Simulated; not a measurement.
# SrPt3Al2, a composed functional: a self-consistent calculation at fixed positions

Program: an electronic-structure code (development build), plane waves with its own PAW datasets. The cell is strained, with displaced atoms. It was generated, and needn't be a real material.

## Input

Lengths are in Å, energies in eV and positions fractional. Keys for the starting density, mixing and convergence are left out.

```yaml
crystal:
  lattice:
    - [5.501123, -0.016588, -0.003601]
    - [-2.764927, 4.776774, -0.002963]
    - [-0.002476, -0.003782, 3.773077]
  atoms:
    - { symbol: Sr, position: [0.982704, 0.953123, 0.958284] }
    - { symbol: Pt, position: [0.491903, 0.998361, 0.470762] }
    - { symbol: Pt, position: [0.525625, 0.549425, 0.473152] }
    - { symbol: Pt, position: [0.045121, 0.516631, 0.596946] }
    - { symbol: Al, position: [0.668019, 0.337634, 0.994392] }
    - { symbol: Al, position: [0.375954, 0.669338, 0.03362] }
kpoints:
  mp_grid: { grid: [4, 4, 5], shift: [0.5, 0.5, 0.5] }
magnetization:
  spin_polarized: false
scf:
  occupations: { method: fermi_dirac }
  lower_state_search: "off"
hamiltonian:
  pseudopotentials: { kind: paw }
  xc:
    exchange: { pbe: { weight: 1.0, kappa: 0.571, mu: 0.2258 } }
    correlation: pbe
basis:
  ecutwfc: 420
```

## Result

- Free energy: -42183.4664 eV per cell, -7030.5777 eV per atom (its zero depends on the PAW datasets)
- Energy extrapolated to zero smearing: -42183.4333 eV per cell
- Valence electrons: 70
- k-points at the start of the run: 40
- Spin: not polarised

Electrons near each atom are the smooth valence density's integral over a sphere (radii in Å: Sr 1.40, Pt 1.40, Al 1.40). The spheres may overlap, only waves up to 11 Å⁻¹ are summed, and the values aren't ionic charges.

| Atom | Electrons |
|---|---|
| Sr 1 | 8.23 |
| Pt 2 | 17.38 |
| Pt 3 | 17.53 |
| Pt 4 | 17.38 |
| Al 5 | 2.79 |
| Al 6 | 3.63 |

Long-wave Fourier components of the smooth valence density, as its integral over the cell times exp(-iG·r), in electrons:

| h k l | d, Å | Re | Im |
|---|---|---|---|
| 1 -1 0 | 4.778 | -8.82 | 3.03 |
| 0 1 0 | 4.768 | -8.72 | 8.24 |
| 1 0 0 | 4.753 | -9.89 | -1.45 |
| 0 0 1 | 3.773 | -28.3 | 4.21 |
| 0 1 -1 | 2.962 | 12.2 | 2.28 |
| 1 -1 -1 | 2.961 | 13.2 | 1.27 |
| 1 -1 1 | 2.961 | 12.1 | -8.23 |
| 1 0 -1 | 2.958 | 14.6 | -9.19 |
| 0 1 1 | 2.956 | 11.6 | -8.19 |
| 1 0 1 | 2.952 | 18.0 | 12.9 |
| 1 -2 0 | 2.760 | -4.68 | -7.52 |
| 2 -1 0 | 2.751 | -4.32 | 4.96 |
| 1 1 0 | 2.745 | -5.89 | 0.14 |
| 2 -2 0 | 2.389 | 27.2 | -0.92 |

This state isn't known to be the ground state.
